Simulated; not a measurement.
# Ni2Cu2S10K2, PBE +U: a self-consistent calculation at fixed positions

Program: an electronic-structure code (development build), plane waves with its own PAW datasets. The cell is a known structure type with other elements put in, then strained and with its atoms displaced. It was generated, and needn't be a real material.

## Input

Lengths are in Å, energies in eV and positions fractional. Keys for the starting density, mixing and convergence are left out.

```yaml
crystal:
  lattice:
    - [5.804813, 0.013007, -0.042278]
    - [0.015384, 6.81385, 0.00345]
    - [-1.859238, 7.7e-05, 8.27738]
  atoms:
    - { symbol: Ni, position: [0.496683, 0.989803, 0.502573] }
    - { symbol: Ni, position: [0.516973, 0.498032, 0.508518] }
    - { symbol: Cu, position: [0.124517, 0.246377, 0.602544] }
    - { symbol: Cu, position: [0.883832, 0.749483, 0.394658] }
    - { symbol: S, position: [0.723182, 0.249544, 0.638404] }
    - { symbol: S, position: [0.255474, 0.750349, 0.357717] }
    - { symbol: S, position: [0.733247, 0.248774, 0.898043] }
    - { symbol: S, position: [0.29215, 0.747704, 0.104667] }
    - { symbol: S, position: [0.033638, 0.753728, 0.673619] }
    - { symbol: S, position: [0.957714, 0.255127, 0.330994] }
    - { symbol: S, position: [0.326668, 0.983966, 0.719488] }
    - { symbol: S, position: [0.692007, 0.480888, 0.282563] }
    - { symbol: S, position: [0.671059, 0.016233, 0.278451] }
    - { symbol: S, position: [0.313255, 0.512849, 0.715087] }
    - { symbol: K, position: [0.256191, 0.253082, 0.044849] }
    - { symbol: K, position: [0.746298, 0.747905, 0.95482] }
kpoints:
  mp_grid: { grid: [3, 3, 2], shift: [0.0, 0.0, 0.0] }
magnetization:
  spin_polarized: false
scf:
  occupations: { method: fermi_dirac }
  lower_state_search: "off"
hamiltonian:
  pseudopotentials: { kind: paw }
  xc: pbe
  hubbard:
    projectors: all-electron-ortho-atomic
    sites:
      - { species: Cu, l: d, u_eff: 6.97 }
      - { species: Ni, l: d, u_eff: 2.53 }
basis:
  ecutwfc: 420
```

## Result

- Free energy: -37027.8622 eV per cell, -2314.2414 eV per atom (its zero depends on the PAW datasets)
- Energy extrapolated to zero smearing: -37027.8588 eV per cell
- Valence electrons: 152
- k-points at the start of the run: 10
- Spin: not polarised

Electrons near each atom are the smooth valence density's integral over a sphere (radii in Å: Ni 1.38, Cu 1.40, S 1.32, K 1.40). The spheres may overlap, only waves up to 11 Å⁻¹ are summed, and the values aren't ionic charges.

| Atom | Electrons |
|---|---|
| Ni 1 | 17.67 |
| Ni 2 | 17.65 |
| Cu 3 | 18.90 |
| Cu 4 | 18.92 |
| S 5 | 5.40 |
| S 6 | 5.36 |
| S 7 | 5.24 |
| S 8 | 5.22 |
| S 9 | 5.24 |
| S 10 | 5.35 |
| S 11 | 5.31 |
| S 12 | 5.39 |
| S 13 | 5.26 |
| S 14 | 5.31 |
| K 15 | 7.85 |
| K 16 | 7.85 |

Eigenvalues of the Hubbard occupation matrices (for one spin):

- Ni 1 3d: 0.60 0.94 0.95 0.97 0.98
- Ni 2 3d: 0.60 0.94 0.95 0.97 0.98
- Cu 3 3d: 0.98 0.98 0.98 0.99 0.99
- Cu 4 3d: 0.98 0.98 0.98 0.99 0.99

Long-wave Fourier components of the smooth valence density, as its integral over the cell times exp(-iG·r), in electrons:

| h k l | d, Å | Re | Im |
|---|---|---|---|
| 0 0 1 | 8.264 | -55.3 | 0.85 |
| 0 1 0 | 6.814 | 0.01 | 0.66 |
| 1 0 0 | 5.654 | -9.49 | 1.09 |
| 0 1 1 | 5.260 | 19.6 | -0.55 |
| 0 1 -1 | 5.254 | -20.1 | -0.42 |
| 1 0 -1 | 5.253 | -7.38 | 0.94 |
| 1 1 0 | 4.361 | -17.3 | -2.37 |
| 1 -1 0 | 4.341 | 16.1 | -2.17 |
| 1 0 1 | 4.241 | 23.3 | -2.17 |
| 1 1 -1 | 4.168 | -1.59 | 1.67 |
| 1 -1 -1 | 4.153 | 1.64 | 0.81 |
| 0 0 2 | 4.132 | 32.4 | -2.09 |
| 1 0 -2 | 3.767 | 11.3 | -3.08 |
| 1 1 1 | 3.607 | 13.9 | 2.56 |

This state isn't known to be the ground state.
